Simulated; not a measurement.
# Sn2Lu2Ag2, a composed functional: a self-consistent calculation at fixed positions

Program: an electronic-structure code (development build), plane waves with its own PAW datasets. The cell is strained, with displaced atoms. It was generated, and needn't be a real material.

## Input

Lengths are in Å, energies in eV and positions fractional. Keys for the starting density, mixing and convergence are left out.

```yaml
crystal:
  lattice:
    - [4.691611, -0.028083, -0.003398]
    - [-2.370126, 3.965522, 0.039367]
    - [-0.005302, 0.067865, 7.232805]
  atoms:
    - { symbol: Sn, position: [0.307987, 0.651601, 0.30114] }
    - { symbol: Sn, position: [0.691835, 0.360938, 0.781991] }
    - { symbol: Lu, position: [0.038122, 0.988707, 0.976093] }
    - { symbol: Lu, position: [0.020692, 0.989465, 0.49119] }
    - { symbol: Ag, position: [0.359255, 0.699566, 0.695296] }
    - { symbol: Ag, position: [0.646017, 0.32219, 0.192821] }
kpoints:
  mp_grid: { grid: [3, 3, 2], shift: [0, 0, 0] }
magnetization:
  spin_polarized: false
scf:
  occupations: { method: gaussian, width: 0.0268 }
hamiltonian:
  pseudopotentials: { kind: paw }
  xc: { preset: r2scan0, exx: 0.134 }
basis:
  ecutwfc: 500
```

## Result

The hybrid ran on the mesh above. Its free energy and density were then corrected to a 5×5×3 mesh, by adding the change that an r2SCAN run showed between the two meshes.

- Free energy: -56769.7325 eV per cell, -9461.6221 eV per atom (its zero depends on the PAW datasets)
- Valence electrons: 116
- k-points at the start of the run: 10
- Spin: not polarised

Electrons near each atom are the smooth valence density's integral over a sphere (radii in Å: Sn 1.40, Lu 1.40, Ag 1.40). The spheres may overlap, only waves up to 11 Å⁻¹ are summed, and the values aren't ionic charges.

| Atom | Electrons |
|---|---|
| Sn 1 | 12.48 |
| Sn 2 | 12.50 |
| Lu 3 | 22.79 |
| Lu 4 | 22.82 |
| Ag 5 | 18.30 |
| Ag 6 | 18.23 |

Long-wave Fourier components of the smooth valence density, as the integral over the cell of the density times exp(-iG·r), in electrons:

| h k l | d, Å | Re | Im |
|---|---|---|---|
| 0 0 1 | 7.232 | -1.43 | 2.63 |
| 1 -1 0 | 4.056 | 12.9 | -11.2 |
| 1 0 0 | 4.013 | 12.9 | -6.97 |
| 0 1 0 | 3.951 | 15.7 | 3.95 |
| 0 0 2 | 3.616 | -1.28 | -1.31 |
| 1 -1 -1 | 3.554 | 7.29 | -15.5 |
| 1 0 1 | 3.521 | 4.17 | 11.3 |
| 1 -1 1 | 3.521 | -6.54 | -13.6 |
| 1 0 -1 | 3.496 | -4.60 | 8.90 |
| 0 1 1 | 3.495 | -10.7 | -9.98 |
| 0 1 -1 | 3.440 | 9.84 | -15.1 |
| 1 -1 -2 | 2.713 | 45.7 | -16.3 |
| 1 0 2 | 2.698 | 49.4 | 6.55 |
| 0 1 2 | 2.693 | 43.8 | 9.54 |

This state isn't known to be the ground state.
